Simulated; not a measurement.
# F6AgSn, BLYP: a self-consistent calculation at fixed positions

Program: an electronic-structure code (development build), plane waves with its own PAW datasets. The cell is strained, with displaced atoms. It was generated, and needn't be a real material.

## Input

Lengths are in Å, energies in eV and positions fractional. Keys for the starting density, mixing and convergence are left out.

```yaml
crystal:
  lattice:
    - [5.135533, -0.040918, 0.05157]
    - [-2.531977, 4.582866, -0.119731]
    - [0.138218, -2.822856, 5.339272]
  atoms:
    - { symbol: F, position: [0.244442, 0.865664, 0.739022] }
    - { symbol: F, position: [0.735128, 0.148556, 0.259717] }
    - { symbol: F, position: [0.581109, 0.459819, 0.741418] }
    - { symbol: F, position: [0.449511, 0.552716, 0.270208] }
    - { symbol: F, position: [0.866862, 0.141918, 0.754848] }
    - { symbol: F, position: [0.126023, 0.852919, 0.263754] }
    - { symbol: Ag, position: [0.004324, 0.03073, 0.027602] }
    - { symbol: Sn, position: [0.491825, 0.995998, 0.477494] }
kpoints:
  mp_grid: { grid: [4, 5, 4], shift: [0.5, 0.0, 0.0] }
magnetization:
  spin_polarized: false
scf:
  occupations: { method: fermi_dirac }
  lower_state_search: "off"
hamiltonian:
  pseudopotentials: { kind: paw }
  xc: blyp
basis:
  ecutwfc: 420
```

## Result

- Free energy: -18509.5825 eV per cell, -2313.6978 eV per atom (its zero depends on the PAW datasets)
- Energy extrapolated to zero smearing: -18509.4990 eV per cell
- Valence electrons: 75
- k-points at the start of the run: 40
- Spin: not polarised

Electrons near each atom are the smooth valence density's integral over a sphere (radii in Å: F 0.96, Ag 1.40, Sn 1.40). The spheres may overlap, only waves up to 11 Å⁻¹ are summed, and the values aren't ionic charges.

| Atom | Electrons |
|---|---|
| F 1 | 6.65 |
| F 2 | 6.75 |
| F 3 | 6.66 |
| F 4 | 6.69 |
| F 5 | 6.64 |
| F 6 | 6.72 |
| Ag 7 | 17.78 |
| Sn 8 | 12.60 |

Long-wave Fourier components of the smooth valence density, as its integral over the cell times exp(-iG·r), in electrons:

| h k l | d, Å | Re | Im |
|---|---|---|---|
| 0 0 1 | 5.278 | 2.68 | -4.13 |
| 0 1 -1 | 4.360 | 1.70 | -0.36 |
| 1 0 0 | 4.355 | 1.85 | 0.35 |
| 1 -1 0 | 4.279 | 2.67 | 0.57 |
| 0 1 0 | 3.990 | 27.4 | -2.31 |
| 1 -1 1 | 3.938 | 26.9 | 2.35 |
| 1 0 -1 | 3.819 | 25.9 | 0.87 |
| 1 0 1 | 3.033 | 19.5 | 0.53 |
| 0 1 -2 | 2.959 | 16.7 | -0.15 |
| 1 -1 -1 | 2.929 | 16.4 | 3.44 |
| 0 0 2 | 2.639 | -12.5 | -0.04 |
| 0 1 1 | 2.628 | 6.82 | -5.59 |
| 1 -2 1 | 2.618 | 3.91 | 3.63 |
| 1 -1 2 | 2.616 | 4.81 | -2.55 |

This state isn't known to be the ground state.
